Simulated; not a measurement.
# Cu4Zn2Sn2S8, PBE: a self-consistent calculation at fixed positions

Program: an electronic-structure code (development build), plane waves with its own PAW datasets. The cell is a slab in vacuum. It was generated, and needn't be a real material.

## Input

Lengths are in Å, energies in eV and positions fractional. Keys for the starting density, mixing and convergence are left out.

```yaml
crystal:
  lattice:
    - [5.48026, 0.0, 0.0]
    - [0.038933, -5.460754, 0.0]
    - [0.0, 0.0, 26.48189014]
  atoms:
    - { symbol: Cu, position: [0.056199, 0.042928, 0.32226913] }
    - { symbol: Cu, position: [0.568886, 0.560383, 0.52672644] }
    - { symbol: Cu, position: [0.55752, 0.058163, 0.42149455] }
    - { symbol: Cu, position: [0.070812, 0.587525, 0.62408073] }
    - { symbol: Zn, position: [0.072681, 0.561856, 0.42828149] }
    - { symbol: Zn, position: [0.544122, 0.086901, 0.6297763] }
    - { symbol: Sn, position: [0.55491, 0.56015, 0.32097407] }
    - { symbol: Sn, position: [0.054271, 0.050965, 0.52620398] }
    - { symbol: S, position: [0.319994, 0.803693, 0.47427416] }
    - { symbol: S, position: [0.83118, 0.324365, 0.67902593] }
    - { symbol: S, position: [0.306966, 0.306101, 0.37755025] }
    - { symbol: S, position: [0.793229, 0.832186, 0.57720181] }
    - { symbol: S, position: [0.814684, 0.334438, 0.47758258] }
    - { symbol: S, position: [0.321135, 0.843406, 0.67607416] }
    - { symbol: S, position: [0.814765, 0.825431, 0.37436548] }
    - { symbol: S, position: [0.321856, 0.337966, 0.5774734] }
kpoints:
  mp_grid: { grid: [4, 4, 1], shift: [0.0, 0.5, 0.0] }
magnetization:
  spin_polarized: false
scf:
  occupations: { method: fermi_dirac }
  lower_state_search: "off"
hamiltonian:
  pseudopotentials: { kind: paw }
  xc: pbe
efield:
  axis: 3
  dipole_correction: true
basis:
  ecutwfc: 420
```

## Result

- Free energy: -52405.3040 eV per cell, -3275.3315 eV per atom (its zero depends on the PAW datasets)
- Energy extrapolated to zero smearing: -52405.1242 eV per cell
- Valence electrons: 176
- k-points at the start of the run: 8
- Spin: not polarised

Electrons near each atom are the smooth valence density's integral over a sphere (radii in Å: Cu 1.40, Zn 1.40, Sn 1.40, S 1.32). The spheres may overlap, only waves up to 11 Å⁻¹ are summed, and the values aren't ionic charges.

| Atom | Electrons |
|---|---|
| Cu 1 | 18.24 |
| Cu 2 | 18.78 |
| Cu 3 | 18.65 |
| Cu 4 | 18.50 |
| Zn 5 | 11.50 |
| Zn 6 | 11.55 |
| Sn 7 | 12.17 |
| Sn 8 | 12.42 |
| S 9 | 5.47 |
| S 10 | 5.01 |
| S 11 | 5.44 |
| S 12 | 5.47 |
| S 13 | 5.48 |
| S 14 | 5.12 |
| S 15 | 5.44 |
| S 16 | 5.42 |

Long-wave Fourier components of the smooth valence density, as its integral over the cell times exp(-iG·r), in electrons:

| h k l | d, Å | Re | Im |
|---|---|---|---|
| 0 0 1 | 26.482 | -132 | -10.1 |
| 0 0 2 | 13.241 | 38.0 | 5.51 |
| 0 0 3 | 8.827 | 27.6 | 8.64 |
| 0 0 4 | 6.620 | -29.5 | -13.3 |
| 1 0 0 | 5.480 | -1.29 | -1.57 |
| 0 1 0 | 5.461 | 1.45 | 3.77 |
| 1 0 1 | 5.366 | 6.12 | 0.81 |
| 1 0 -1 | 5.366 | 3.21 | -1.70 |
| 0 1 1 | 5.348 | -2.43 | -17.0 |
| 0 1 -1 | 5.348 | 5.73 | 9.95 |
| 0 0 5 | 5.296 | -2.56 | 0.19 |
| 1 0 2 | 5.064 | -14.0 | 0.06 |
| 1 0 -2 | 5.064 | -8.25 | 9.63 |
| 0 1 2 | 5.048 | -0.73 | 21.2 |

This state isn't known to be the ground state.
